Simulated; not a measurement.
# OsIr, LDA: a self-consistent calculation at fixed positions

Program: an electronic-structure code (development build), plane waves with its own PAW datasets. The cell is a known structure type with other elements put in, then strained and with its atoms displaced. It was generated, and needn't be a real material.

## Input

Lengths are in Å, energies in eV and positions fractional. Keys for the starting density, mixing and convergence are left out.

```yaml
crystal:
  lattice:
    - [2.960652, -0.039084, -0.011826]
    - [-0.039084, 3.001508, -0.072727]
    - [-0.011826, -0.072727, 3.008669]
  atoms:
    - { symbol: Os, position: [0.020901, 0.98982, 0.005508], spin: 2, spin_axis: [-0.25822, -0.06945, 0.96359] }
    - { symbol: Ir, position: [0.522536, 0.497655, 0.511712], spin: 1, spin_axis: [0.19789, -0.98013, -0.01364] }
kpoints:
  mp_grid: { grid: [6, 6, 6], shift: [0.5, 0.0, 0.0] }
magnetization:
  noncollinear: true
  spin_orbit: false
scf:
  occupations: { method: gaussian, width: 0.1305 }
hamiltonian:
  pseudopotentials: { kind: paw }
  xc: lda
basis:
  ecutwfc: 420
```

## Result

- Free energy: -22779.9813 eV per cell, -11389.9907 eV per atom (its zero depends on the PAW datasets)
- Energy extrapolated to zero smearing: -22779.9636 eV per cell
- Valence electrons: 33
- k-points at the start of the run: 108
- Spin: spinor wavefunctions, with every site's spin moment under 0.01 μB

Electrons near each atom are the smooth valence density's integral over a sphere (radii in Å: Os 1.40, Ir 1.40). The spheres may overlap, only waves up to 11 Å⁻¹ are summed, and the values aren't ionic charges.

| Atom | Electrons |
|---|---|
| Os 1 | 15.32 |
| Ir 2 | 16.55 |

Long-wave Fourier components of the smooth valence density, as its integral over the cell times exp(-iG·r), in electrons:

| h k l | d, Å | Re | Im |
|---|---|---|---|
| 0 0 1 | 3.006 | -0.84 | 0.42 |
| 0 1 0 | 2.998 | -0.88 | 0.44 |
| 1 0 0 | 2.960 | -0.86 | 0.22 |
| 0 1 -1 | 2.176 | 12.4 | 1.16 |
| 1 -1 0 | 2.135 | 11.9 | -2.10 |
| 1 0 -1 | 2.118 | 11.9 | -0.97 |
| 1 0 1 | 2.100 | 11.5 | -2.24 |
| 1 1 0 | 2.079 | 11.5 | -1.14 |
| 0 1 1 | 2.073 | 11.4 | -0.20 |
| 1 -1 1 | 1.764 | -0.44 | 0.10 |
| 1 1 -1 | 1.743 | -0.43 | 0.10 |
| 1 -1 -1 | 1.718 | -0.46 | -0.25 |
| 1 1 1 | 1.679 | -0.34 | 0.42 |
| 0 0 2 | 1.503 | 5.44 | -0.60 |

This state isn't known to be the ground state.
